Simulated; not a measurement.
# SrGaHSiSn2Co4Nb2, r2SCAN: a self-consistent calculation at fixed positions

Program: an electronic-structure code (development build), plane waves with its own PAW datasets. The cell is a stack of two films. It was generated, and needn't be a real material.

## Input

Lengths are in Å, energies in eV and positions fractional. Keys for the starting density, mixing and convergence are left out.

```yaml
crystal:
  lattice:
    - [6.390781, -0.133102, 0.110401]
    - [-0.590326, -4.100895, -0.022481]
    - [0.145117, 0.021587, 8.489954]
  atoms:
    - { symbol: Sr, position: [0.93216, 0.08509, 0.311725] }
    - { symbol: Ga, position: [0.737502, 0.467356, 0.018779] }
    - { symbol: H, position: [0.983202, 0.588467, 0.148101] }
    - { symbol: Si, position: [0.45053, 0.350373, 0.227473] }
    - { symbol: Sn, position: [0.759615, 0.205674, 0.5534] }
    - { symbol: Sn, position: [0.279603, 0.763875, 0.81248] }
    - { symbol: Co, position: [0.513966, 0.747789, 0.553262] }
    - { symbol: Co, position: [0.015986, 0.264562, 0.807786] }
    - { symbol: Co, position: [0.999499, 0.720986, 0.562765] }
    - { symbol: Co, position: [0.517487, 0.242291, 0.814975] }
    - { symbol: Nb, position: [0.242413, 0.23287, 0.556907] }
    - { symbol: Nb, position: [0.75229, 0.743814, 0.815152] }
kpoints:
  mp_grid: { grid: [3, 5, 2], shift: [0.5, 0.5, 0.5] }
magnetization:
  spin_polarized: false
scf:
  occupations: { method: fermi_dirac, width: 0.0136 }
  lower_state_search: "off"
hamiltonian:
  pseudopotentials: { kind: paw }
  xc: r2scan
basis:
  ecutwfc: 500
```

## Result

- Free energy: -49720.6926 eV per cell, -4143.3911 eV per atom (its zero depends on the PAW datasets)
- Energy extrapolated to zero smearing: -49720.6890 eV per cell
- Valence electrons: 150
- k-points at the start of the run: 15
- Spin: not polarised

Electrons near each atom are the smooth valence density's integral over a sphere (radii in Å: Sr 1.40, Ga 1.40, H 0.66, Si 1.40, Sn 1.40, Co 1.39, Nb 1.40). The spheres may overlap, only waves up to 11 Å⁻¹ are summed, and the values aren't ionic charges.

| Atom | Electrons |
|---|---|
| Sr 1 | 8.37 |
| Ga 2 | 12.73 |
| H 3 | 0.61 |
| Si 4 | 2.80 |
| Sn 5 | 12.80 |
| Sn 6 | 12.50 |
| Co 7 | 16.79 |
| Co 8 | 16.78 |
| Co 9 | 16.97 |
| Co 10 | 17.00 |
| Nb 11 | 11.34 |
| Nb 12 | 11.77 |

Long-wave Fourier components of the smooth valence density, as its integral over the cell times exp(-iG·r), in electrons:

| h k l | d, Å | Re | Im |
|---|---|---|---|
| 0 0 1 | 8.486 | -21.9 | 59.2 |
| 1 0 0 | 6.342 | 3.77 | 16.1 |
| 1 0 1 | 5.163 | -1.87 | 2.77 |
| 1 0 -1 | 5.001 | -8.95 | 11.9 |
| 0 0 2 | 4.243 | 5.79 | 3.16 |
| 0 1 0 | 4.112 | -5.93 | -6.12 |
| 0 1 -1 | 3.710 | -14.5 | -11.8 |
| 0 1 1 | 3.692 | -11.6 | -15.6 |
| 1 -1 0 | 3.659 | -2.57 | -3.29 |
| 1 0 2 | 3.582 | -0.82 | 11.2 |
| 1 0 -2 | 3.474 | -5.57 | 12.2 |
| 1 -1 1 | 3.391 | -1.16 | -21.7 |
| 1 -1 -1 | 3.330 | -2.54 | -7.90 |
| 1 1 0 | 3.273 | 4.48 | -9.96 |

This state isn't known to be the ground state.
